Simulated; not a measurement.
# Zr2Br, a composed functional: a self-consistent calculation at fixed positions

Program: an electronic-structure code (development build), plane waves with its own PAW datasets. The cell is a crystal's, with a point defect. It was generated, and needn't be a real material.

## Input

Lengths are in Å, energies in eV and positions fractional. Keys for the starting density, mixing and convergence are left out.

```yaml
crystal:
  lattice:
    - [3.448647, 0.019992, 0.05922]
    - [-1.70701, 2.894086, 0.019179]
    - [-1.560373, 1.108508, 9.228769]
  atoms:
    - { symbol: Zr, position: [0.194215, 0.774225, 0.630076] }
    - { symbol: Zr, position: [0.786831, 0.212707, 0.375395] }
    - { symbol: Br, position: [0.397565, 0.620253, 0.173092] }
kpoints:
  mp_grid: { grid: [6, 6, 2], shift: [0.0, 0.5, 0.5] }
magnetization:
  spin_polarized: false
scf:
  occupations: { method: fermi_dirac }
  lower_state_search: "off"
hamiltonian:
  pseudopotentials: { kind: paw }
  xc:
    exchange: { pbe: { weight: 1.0, kappa: 1.125, mu: 0.1361 } }
    correlation: pbe
basis:
  ecutwfc: 420
```

## Result

- Free energy: -11002.1423 eV per cell, -3667.3808 eV per atom (its zero depends on the PAW datasets)
- Energy extrapolated to zero smearing: -11002.0976 eV per cell
- Valence electrons: 31
- k-points at the start of the run: 36
- Spin: not polarised

Electrons near each atom are the smooth valence density's integral over a sphere (radii in Å: Zr 1.40, Br 1.40). The spheres may overlap, only waves up to 11 Å⁻¹ are summed, and the values aren't ionic charges.

| Atom | Electrons |
|---|---|
| Zr 1 | 9.90 |
| Zr 2 | 10.06 |
| Br 3 | 6.20 |

Long-wave Fourier components of the smooth valence density, as its integral over the cell times exp(-iG·r), in electrons:

| h k l | d, Å | Re | Im |
|---|---|---|---|
| 0 0 1 | 9.234 | -12.4 | -5.37 |
| 0 0 2 | 4.617 | -2.98 | -3.91 |
| 0 0 3 | 3.078 | 5.90 | 0.01 |
| 1 0 0 | 2.976 | 1.11 | -1.39 |
| 1 -1 -1 | 2.929 | 1.10 | 1.68 |
| 1 -1 0 | 2.892 | -9.41 | 2.37 |
| 1 0 -1 | 2.884 | -9.40 | -3.29 |
| 0 1 0 | 2.877 | 0.28 | 1.80 |
| 0 1 1 | 2.860 | -8.50 | 2.23 |
| 1 0 1 | 2.783 | 2.86 | 1.27 |
| 1 -1 -2 | 2.702 | 2.87 | -0.72 |
| 0 1 -1 | 2.646 | 3.54 | -0.41 |
| 1 -1 1 | 2.617 | 11.4 | 0.72 |
| 0 1 2 | 2.607 | 11.6 | 0.57 |

This state isn't known to be the ground state.
